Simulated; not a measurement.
# F2S2Ce2, r2SCAN: a self-consistent calculation at fixed positions

Program: an electronic-structure code (development build), plane waves with its own PAW datasets. The cell is strained, with displaced atoms. It was generated, and needn't be a real material.

## Input

Lengths are in Å, energies in eV and positions fractional. Keys for the starting density, mixing and convergence are left out.

```yaml
crystal:
  lattice:
    - [3.992312, 0.030856, 0.010286]
    - [0.030856, 4.111886, -0.002989]
    - [0.017902, -0.005203, 6.951688]
  atoms:
    - { symbol: F, position: [0.73512, 0.264456, 0.034269] }
    - { symbol: F, position: [0.259729, 0.731799, 0.002736] }
    - { symbol: S, position: [0.253918, 0.252317, 0.653041] }
    - { symbol: S, position: [0.738612, 0.744349, 0.359551] }
    - { symbol: Ce, position: [0.276668, 0.248972, 0.229177] }
    - { symbol: Ce, position: [0.783, 0.767874, 0.76129] }
kpoints:
  mp_grid: { grid: [5, 5, 3], shift: [0.0, 0.5, 0.0] }
magnetization:
  spin_polarized: false
scf:
  occupations: { method: fermi_dirac }
  lower_state_search: standard
hamiltonian:
  pseudopotentials: { kind: paw }
  xc: r2scan
basis:
  ecutwfc: 500
```

## Result

- Free energy: -16623.6856 eV per cell, -2770.6143 eV per atom (its zero depends on the PAW datasets)
- Energy extrapolated to zero smearing: -16623.4188 eV per cell
- Valence electrons: 50
- k-points at the start of the run: 38
- Spin: not polarised

Electrons near each atom are the smooth valence density's integral over a sphere (radii in Å: F 0.96, S 1.32, Ce 1.40). The spheres may overlap, only waves up to 11 Å⁻¹ are summed, and the values aren't ionic charges.

| Atom | Electrons |
|---|---|
| F 1 | 6.75 |
| F 2 | 6.74 |
| S 3 | 5.42 |
| S 4 | 5.43 |
| Ce 5 | 9.20 |
| Ce 6 | 9.19 |

Long-wave Fourier components of the smooth valence density, as the integral over the cell of the density times exp(-iG·r), in electrons:

| h k l | d, Å | Re | Im |
|---|---|---|---|
| 0 0 1 | 6.952 | 8.80 | -1.25 |
| 0 1 0 | 4.112 | -0.66 | -0.03 |
| 1 0 0 | 3.992 | -1.07 | -0.07 |
| 0 1 -1 | 3.541 | 6.07 | -1.25 |
| 0 1 1 | 3.537 | -8.18 | 0.35 |
| 0 0 2 | 3.476 | -1.74 | -3.18 |
| 1 0 1 | 3.470 | -5.26 | 1.64 |
| 1 0 -1 | 3.454 | 3.73 | -3.05 |
| 1 1 0 | 2.886 | -2.50 | 2.15 |
| 1 -1 0 | 2.842 | 2.57 | -1.09 |
| 1 1 1 | 2.668 | 11.2 | -0.61 |
| 1 1 -1 | 2.663 | 12.8 | 1.75 |
| 0 1 -2 | 2.656 | 5.99 | 0.51 |
| 0 1 2 | 2.652 | -8.83 | 0.94 |

This state isn't known to be the ground state. Spin polarisation was switched off, and a magnetic state may lie much lower.
